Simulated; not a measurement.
# Ag2Hg2As2S6, a composed functional: a self-consistent calculation at fixed positions

Program: an electronic-structure code (development build), plane waves with its own PAW datasets. The cell is a known structure type with other elements put in, at an estimated volume, with no exact symmetry. It was generated, and needn't be a real material.

## Input

Lengths are in Å, energies in eV and positions fractional. Keys for the starting density, mixing and convergence are left out.

```yaml
crystal:
  lattice:
    - [-7.59109652, -0.00782359, 0.03341549]
    - [-1.40509863, -5.55507904, 2.95562178]
    - [-1.39367889, 5.5610927, 2.97227074]
  atoms:
    - { symbol: Ag, position: [0.718333, 0.984734, 0.007454] }
    - { symbol: Ag, position: [0.240949, 0.978325, 0.961789] }
    - { symbol: Hg, position: [0.180964, 0.697351, 0.342577] }
    - { symbol: Hg, position: [0.706681, 0.33205, 0.673361] }
    - { symbol: As, position: [0.714052, 0.694925, 0.398244] }
    - { symbol: As, position: [0.22989, 0.374556, 0.625141] }
    - { symbol: S, position: [0.551664, 0.448001, 0.465418] }
    - { symbol: S, position: [0.098728, 0.404913, 0.395835] }
    - { symbol: S, position: [0.005149, 0.169104, 0.724923] }
    - { symbol: S, position: [0.523729, 0.77633, 0.199468] }
    - { symbol: S, position: [0.604886, 0.989662, 0.698482] }
    - { symbol: S, position: [0.069251, 0.760182, 0.027631] }
kpoints:
  mp_grid: { grid: [3, 4, 4], shift: [0.5, 0.5, 0.5] }
magnetization:
  spin_polarized: false
scf:
  occupations: { method: fermi_dirac }
  lower_state_search: "off"
hamiltonian:
  pseudopotentials: { kind: paw }
  xc: { exchange: { pbe: 0.77, slater: 0.23 }, correlation: lyp }
basis:
  ecutwfc: 420
```

## Result

- Free energy: -57513.9597 eV per cell, -4792.8300 eV per atom (its zero depends on the PAW datasets)
- Energy extrapolated to zero smearing: -57513.9590 eV per cell
- Valence electrons: 144
- k-points at the start of the run: 24
- Spin: not polarised

Electrons near each atom are the smooth valence density's integral over a sphere (radii in Å: Ag 1.40, Hg 1.40, As 1.40, S 1.32). The spheres may overlap, only waves up to 11 Å⁻¹ are summed, and the values aren't ionic charges.

| Atom | Electrons |
|---|---|
| Ag 1 | 18.02 |
| Ag 2 | 18.11 |
| Hg 3 | 18.72 |
| Hg 4 | 18.77 |
| As 5 | 14.98 |
| As 6 | 14.30 |
| S 7 | 5.50 |
| S 8 | 5.75 |
| S 9 | 5.30 |
| S 10 | 5.32 |
| S 11 | 6.31 |
| S 12 | 5.48 |

Long-wave Fourier components of the smooth valence density, as the integral over the cell of the density times exp(-iG·r), in electrons:

| h k l | d, Å | Re | Im |
|---|---|---|---|
| 1 0 0 | 6.850 | -1.08 | 0.73 |
| 0 1 -1 | 5.558 | 8.43 | 2.99 |
| 0 0 1 | 5.229 | -8.33 | 5.26 |
| 1 0 1 | 5.220 | -8.02 | -5.15 |
| 1 1 0 | 5.218 | 5.01 | 6.22 |
| 0 1 0 | 5.216 | 5.14 | 9.43 |
| 1 1 -1 | 4.323 | -4.41 | -7.44 |
| 1 -1 1 | 4.309 | -2.49 | -2.68 |
| 1 0 -1 | 3.556 | 7.89 | 1.75 |
| 2 1 0 | 3.551 | 1.06 | 2.33 |
| 1 -1 0 | 3.548 | -9.37 | 2.20 |
| 2 0 1 | 3.548 | -5.26 | 2.80 |
| 2 0 0 | 3.425 | -54.4 | -43.4 |
| 1 1 1 | 3.278 | 6.67 | 2.43 |

This state isn't known to be the ground state.
